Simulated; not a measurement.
# Se2La2, a composed functional: a self-consistent calculation at fixed positions

Program: an electronic-structure code (development build), plane waves with its own PAW datasets. The cell is strained, with displaced atoms. It was generated, and needn't be a real material.

## Input

Lengths are in Å, energies in eV and positions fractional. Keys for the starting density, mixing and convergence are left out.

```yaml
crystal:
  lattice:
    - [-6.09015, 2.898049, 3.10507]
    - [3.07819, 0.113234, 3.058066]
    - [3.139556, 3.035143, 0.051868]
  atoms:
    - { symbol: Se, position: [0.329161, 0.747942, 0.795586] }
    - { symbol: Se, position: [0.741177, 0.248599, 0.245689] }
    - { symbol: La, position: [0.945114, 0.882303, 0.028737] }
    - { symbol: La, position: [0.569465, 0.508691, 0.46653] }
kpoints:
  mp_grid: { grid: [3, 5, 5], shift: [0.5, 0.5, 0.0] }
magnetization:
  spin_polarized: false
scf:
  occupations: { method: gaussian, width: 0.1726 }
  lower_state_search: "off"
hamiltonian:
  pseudopotentials: { kind: paw }
  xc: { exchange: { b88: 0.73, rpbe: 0.27 }, correlation: pbe }
basis:
  ecutwfc: 420
```

## Result

- Free energy: -23503.8751 eV per cell, -5875.9688 eV per atom (its zero depends on the PAW datasets)
- Energy extrapolated to zero smearing: -23503.8671 eV per cell
- Valence electrons: 54
- k-points at the start of the run: 38
- Spin: not polarised

Electrons near each atom are the smooth valence density's integral over a sphere (radii in Å: Se 1.40, La 1.40). The spheres may overlap, only waves up to 11 Å⁻¹ are summed, and the values aren't ionic charges.

| Atom | Electrons |
|---|---|
| Se 1 | 15.08 |
| Se 2 | 15.55 |
| La 3 | 8.35 |
| La 4 | 8.48 |

Long-wave Fourier components of the smooth valence density, as its integral over the cell times exp(-iG·r), in electrons:

| h k l | d, Å | Re | Im |
|---|---|---|---|
| 1 0 0 | 6.986 | -7.65 | 8.51 |
| 1 -1 -1 | 3.750 | 3.75 | 1.76 |
| 0 1 0 | 3.630 | -1.53 | 3.96 |
| 0 0 1 | 3.609 | 3.74 | -2.48 |
| 0 1 1 | 3.593 | -14.2 | 6.44 |
| 1 0 -1 | 3.511 | -15.3 | 1.58 |
| 2 0 0 | 3.493 | -11.4 | 8.20 |
| 1 -1 0 | 3.416 | -13.0 | 1.43 |
| 2 -1 -1 | 3.075 | 25.7 | -9.54 |
| 1 1 0 | 3.055 | 26.3 | -2.80 |
| 1 0 1 | 2.969 | 26.2 | -7.00 |
| 1 1 1 | 2.831 | 6.98 | 0.86 |
| 2 0 -1 | 2.812 | 8.30 | 3.39 |
| 2 -1 0 | 2.707 | 10.7 | -2.52 |

This state isn't known to be the ground state.
